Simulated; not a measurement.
# SrVO2, revPBE0: a self-consistent calculation at fixed positions

Program: an electronic-structure code (development build), plane waves with its own PAW datasets. The cell is a known structure type with other elements put in, at an estimated volume. It was generated, and needn't be a real material.

## Input

Lengths are in Å, energies in eV and positions fractional. Keys for the starting density, mixing and convergence are left out.

```yaml
crystal:
  lattice:
    - [4.040053, 0.0, 0.0]
    - [0.0, 4.040053, 0.0]
    - [0.0, 0.0, 3.517457]
  atoms:
    - { symbol: Sr, position: [0.5, 0.5, 0.5] }
    - { symbol: V, position: [0.0, 0.0, 0.0], spin: 2.0 }
    - { symbol: O, position: [0.5, 0.0, 0.0] }
    - { symbol: O, position: [0.0, 0.5, 0.0] }
kpoints:
  mp_grid: { grid: [5, 5, 5], shift: [0, 0, 0] }
magnetization:
  spin_polarized: true
scf:
  occupations: { method: fermi_dirac, width: 0.0576 }
hamiltonian:
  pseudopotentials: { kind: paw }
  xc: revpbe0
basis:
  ecutwfc: 420
```

## Result

- Free energy: -7605.1679 eV per cell, -1901.2920 eV per atom (its zero depends on the PAW datasets)
- Energy extrapolated to zero smearing: -7605.1679 eV per cell
- Valence electrons: 35
- k-points at the start of the run: 18
- Spin: collinear
- Total spin moment of the cell: about 3.0 μB

Electrons near each atom are the smooth valence density's integral over a sphere (radii in Å: Sr 1.40, V 1.40, O 0.95). The spheres may overlap, only waves up to 11 Å⁻¹ are summed, and the values aren't ionic charges. The spin moments are the program's own, from other spheres that don't overlap.

| Atom | Electrons | Spin moment, μB |
|---|---|---|
| Sr 1 | 8.08 | 0.03 |
| V 2 | 12.44 | 1.90 |
| O 3 | 5.75 | 0.01 |
| O 4 | 5.75 | 0.01 |

Long-wave Fourier components of the smooth valence density, as its integral over the cell times exp(-iG·r), in electrons:

| h k l | d, Å | Re | Im |
|---|---|---|---|
| 0 1 0 | 4.040 | 3.64 | 0.00 |
| 1 0 0 | 4.040 | 3.64 | 0.00 |
| 0 0 1 | 3.518 | 13.6 | 0.00 |
| 1 1 0 | 2.857 | 3.58 | 0.00 |
| 1 -1 0 | 2.857 | 3.58 | 0.00 |
| 0 1 1 | 2.653 | 11.5 | 0.00 |
| 0 1 -1 | 2.653 | 11.5 | 0.00 |
| 1 0 1 | 2.653 | 11.5 | 0.00 |
| 1 0 -1 | 2.653 | 11.5 | 0.00 |
| 1 1 1 | 2.217 | -3.44 | 0.00 |
| 1 1 -1 | 2.217 | -3.44 | 0.00 |
| 1 -1 1 | 2.217 | -3.44 | 0.00 |
| 1 -1 -1 | 2.217 | -3.44 | 0.00 |
| 0 2 0 | 2.020 | 14.5 | 0.00 |

This state isn't known to be the ground state. A hybrid can settle in a wrong state on a partly filled d or f shell, so these values are doubtful.
